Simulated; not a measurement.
# Ga3Bi3Na3, r2SCAN: a self-consistent calculation at fixed positions

Program: an electronic-structure code (development build), plane waves with its own PAW datasets. The cell is a known structure type with other elements put in, at an estimated volume. It was generated, and needn't be a real material.

## Input

Lengths are in Å, energies in eV and positions fractional. Keys for the starting density, mixing and convergence are left out.

```yaml
crystal:
  lattice:
    - [3.91865, 6.787297, 0.0]
    - [-3.91865, 6.787297, 0.0]
    - [0.0, 0.0, 4.64436]
  atoms:
    - { symbol: Ga, position: [0.4195, 0.5805, 0.0] }
    - { symbol: Ga, position: [0.5805, 0.0, 0.0] }
    - { symbol: Ga, position: [0.0, 0.4195, 0.0] }
    - { symbol: Bi, position: [0.0, 0.0, 0.0] }
    - { symbol: Na, position: [0.241, 0.0, 0.5] }
    - { symbol: Na, position: [0.0, 0.759, 0.5] }
    - { symbol: Na, position: [0.759, 0.241, 0.5] }
    - { symbol: Bi, position: [0.6667, 0.6666, 0.5] }
    - { symbol: Bi, position: [0.3333, 0.3334, 0.5] }
kpoints:
  mp_grid: { grid: [3, 3, 4], shift: [0.0, 0.0, 0.5] }
magnetization:
  spin_polarized: false
scf:
  occupations: { method: fermi_dirac }
  lower_state_search: "off"
hamiltonian:
  pseudopotentials: { kind: paw }
  xc: r2scan
basis:
  ecutwfc: 500
```

## Result

- Free energy: -53069.7887 eV per cell, -5896.6432 eV per atom (its zero depends on the PAW datasets)
- Energy extrapolated to zero smearing: -53069.7165 eV per cell
- Valence electrons: 111
- k-points at the start of the run: 8
- Spin: not polarised

Electrons near each atom are the smooth valence density's integral over a sphere (radii in Å: Ga 1.40, Bi 1.40, Na 1.40). The spheres may overlap, only waves up to 11 Å⁻¹ are summed, and the values aren't ionic charges.

| Atom | Electrons |
|---|---|
| Ga 1 | 11.56 |
| Ga 2 | 11.56 |
| Ga 3 | 11.56 |
| Bi 4 | 12.95 |
| Na 5 | 8.36 |
| Na 6 | 8.36 |
| Na 7 | 8.36 |
| Bi 8 | 12.83 |
| Bi 9 | 12.83 |

Long-wave Fourier components of the smooth valence density, as its integral over the cell times exp(-iG·r), in electrons:

| h k l | d, Å | Re | Im |
|---|---|---|---|
| 0 1 0 | 6.787 | 0.35 | 0.00 |
| 1 1 0 | 6.787 | 0.36 | 0.00 |
| 1 0 0 | 6.787 | 0.36 | 0.00 |
| 0 0 1 | 4.644 | -1.59 | 0.00 |
| 1 2 0 | 3.919 | 11.4 | 4.88 |
| 1 -1 0 | 3.919 | 11.4 | 4.88 |
| 2 1 0 | 3.919 | 11.4 | -4.88 |
| 0 1 1 | 3.833 | 4.17 | 0.00 |
| 0 1 -1 | 3.833 | 4.17 | 0.00 |
| 1 0 1 | 3.833 | 4.16 | 0.00 |
| 1 0 -1 | 3.833 | 4.16 | 0.00 |
| 1 1 1 | 3.833 | 4.16 | 0.00 |
| 1 1 -1 | 3.833 | 4.16 | 0.00 |
| 0 2 0 | 3.394 | 13.2 | 0.00 |

This state isn't known to be the ground state.
